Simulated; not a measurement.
# W2O4, a composed functional: a self-consistent calculation at fixed positions

Program: an electronic-structure code (development build), plane waves with its own PAW datasets. The cell is a known structure type with other elements put in, at an estimated volume. It was generated, and needn't be a real material.

## Input

Lengths are in Å, energies in eV and positions fractional. Keys for the starting density, mixing and convergence are left out.

```yaml
crystal:
  lattice:
    - [0.0, 3.85081671, 0.0]
    - [3.85081671, 0.0, 0.0]
    - [1.92540786, 1.92540786, -4.8661604]
  atoms:
    - { symbol: W, position: [0.0, 0.0, 0.0], spin: 1.0 }
    - { symbol: W, position: [0.75, 0.25, 0.5], spin: 1.0 }
    - { symbol: O, position: [0.2076, 0.2076, 0.5848], spin: 0.0 }
    - { symbol: O, position: [0.9576, 0.4576, 0.0848], spin: 0.0 }
    - { symbol: O, position: [0.5424, 0.0424, 0.9152], spin: 0.0 }
    - { symbol: O, position: [0.7924, 0.7924, 0.4152], spin: 0.0 }
kpoints:
  mp_grid: { grid: [5, 5, 4], shift: [0, 0, 0] }
magnetization:
  spin_polarized: true
scf:
  occupations: { method: fermi_dirac }
hamiltonian:
  pseudopotentials: { kind: paw }
  xc: { preset: r2scan0, exx: 0.269 }
basis:
  ecutwfc: 500
```

## Result

- Free energy: -23057.6945 eV per cell, -3842.9491 eV per atom (its zero depends on the PAW datasets)
- Energy extrapolated to zero smearing: -23057.6942 eV per cell
- Valence electrons: 52
- k-points at the start of the run: 33
- Spin: collinear
- Total spin moment of the cell: about 4.0 μB

Electrons near each atom are the smooth valence density's integral over a sphere (radii in Å: W 1.40, O 0.95). The spheres may overlap, only waves up to 11 Å⁻¹ are summed, and the values aren't ionic charges. The spin moments are the program's own, from other spheres that don't overlap.

| Atom | Electrons | Spin moment, μB |
|---|---|---|
| W 1 | 13.14 | 0.95 |
| W 2 | 13.14 | 0.95 |
| O 3 | 5.94 | 0.06 |
| O 4 | 5.94 | 0.06 |
| O 5 | 5.94 | 0.06 |
| O 6 | 5.94 | 0.06 |

Long-wave Fourier components of the smooth valence density, as its integral over the cell times exp(-iG·r), in electrons:

| h k l | d, Å | Re | Im |
|---|---|---|---|
| 0 1 0 | 3.581 | 11.1 | -11.1 |
| 1 0 0 | 3.581 | 11.1 | 11.1 |
| 0 1 1 | 3.581 | 11.1 | 11.1 |
| 1 0 1 | 3.581 | 11.1 | -11.1 |
| 0 1 2 | 2.481 | 0.00 | -0.11 |
| 0 1 -1 | 2.481 | 0.11 | 0.00 |
| 1 0 2 | 2.481 | 0.11 | 0.00 |
| 1 0 -1 | 2.481 | 0.00 | -0.11 |
| 0 0 2 | 2.433 | 18.4 | 0.00 |
| 1 1 0 | 2.376 | -2.14 | 0.02 |
| 1 1 2 | 2.376 | -2.14 | 0.02 |
| 1 -1 1 | 2.376 | -2.10 | 0.00 |
| 1 -1 -1 | 2.376 | -2.10 | 0.00 |
| 0 2 1 | 1.925 | 19.2 | -0.03 |

This state isn't known to be the ground state.
